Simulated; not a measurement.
# Lu4S8Mg2, a composed functional: a self-consistent calculation at fixed positions

Program: an electronic-structure code (development build), plane waves with its own PAW datasets. The cell is a known structure type with other elements put in, at an estimated volume, with no exact symmetry. It was generated, and needn't be a real material.

## Input

Lengths are in Å, energies in eV and positions fractional. Keys for the starting density, mixing and convergence are left out.

```yaml
crystal:
  lattice:
    - [-0.09245747, 5.43509597, 5.55099258]
    - [5.4088437, -0.19311934, 5.65165445]
    - [5.33597017, 5.46288331, -0.12024582]
  atoms:
    - { symbol: Lu, position: [0.62064, 0.629673, 0.624107] }
    - { symbol: Lu, position: [0.134754, 0.634981, 0.615701] }
    - { symbol: Lu, position: [0.628523, 0.624363, 0.126493] }
    - { symbol: Lu, position: [0.626149, 0.115582, 0.636264] }
    - { symbol: S, position: [0.378358, 0.364915, 0.381519] }
    - { symbol: S, position: [0.377201, 0.878004, 0.871092] }
    - { symbol: S, position: [0.367152, 0.376493, 0.892156] }
    - { symbol: S, position: [0.887214, 0.368319, 0.877167] }
    - { symbol: S, position: [0.865197, 0.386211, 0.362657] }
    - { symbol: S, position: [0.887183, 0.876988, 0.881821] }
    - { symbol: S, position: [0.368905, 0.872713, 0.377433] }
    - { symbol: S, position: [0.862141, 0.881699, 0.361386] }
    - { symbol: Mg, position: [0.007791, 0.005626, 0.006833] }
    - { symbol: Mg, position: [0.251103, 0.257699, 0.252818] }
kpoints:
  mp_grid: { grid: [3, 3, 3], shift: [0.5, 0.0, 0.0] }
magnetization:
  spin_polarized: false
scf:
  occupations: { method: fermi_dirac }
  lower_state_search: "off"
hamiltonian:
  pseudopotentials: { kind: paw }
  xc: { exchange: r2scan, correlation: pbe }
basis:
  ecutwfc: 500
```

## Result

- Free energy: -70095.3396 eV per cell, -5006.8100 eV per atom (its zero depends on the PAW datasets)
- Energy extrapolated to zero smearing: -70095.3396 eV per cell
- Valence electrons: 168
- k-points at the start of the run: 14
- Spin: not polarised

Electrons near each atom are the smooth valence density's integral over a sphere (radii in Å: Lu 1.40, S 1.32, Mg 1.40). The spheres may overlap, only waves up to 11 Å⁻¹ are summed, and the values aren't ionic charges.

| Atom | Electrons |
|---|---|
| Lu 1 | 22.69 |
| Lu 2 | 22.67 |
| Lu 3 | 22.71 |
| Lu 4 | 22.66 |
| S 5 | 5.47 |
| S 6 | 5.47 |
| S 7 | 5.43 |
| S 8 | 5.41 |
| S 9 | 5.46 |
| S 10 | 5.44 |
| S 11 | 5.46 |
| S 12 | 5.44 |
| Mg 13 | 9.26 |
| Mg 14 | 9.16 |

Long-wave Fourier components of the smooth valence density, as its integral over the cell times exp(-iG·r), in electrons:

| h k l | d, Å | Re | Im |
|---|---|---|---|
| 0 1 0 | 6.535 | -20.7 | 24.5 |
| 0 0 1 | 6.418 | -22.0 | 21.4 |
| 1 0 0 | 6.385 | -23.6 | 21.2 |
| 1 1 1 | 6.240 | -23.2 | -21.4 |
| 1 1 0 | 5.658 | 0.85 | -0.43 |
| 1 0 1 | 5.540 | 2.25 | -0.42 |
| 0 1 1 | 5.417 | -0.36 | -0.06 |
| 0 1 -1 | 4.039 | 15.6 | -6.58 |
| 1 -1 0 | 3.933 | 15.5 | 2.06 |
| 1 0 -1 | 3.921 | 15.6 | 3.81 |
| 1 2 1 | 3.904 | 15.2 | -5.45 |
| 2 1 1 | 3.883 | 15.4 | -0.62 |
| 1 1 2 | 3.816 | 15.2 | -2.19 |
| 1 2 0 | 3.435 | 31.9 | 36.8 |

This state isn't known to be the ground state.
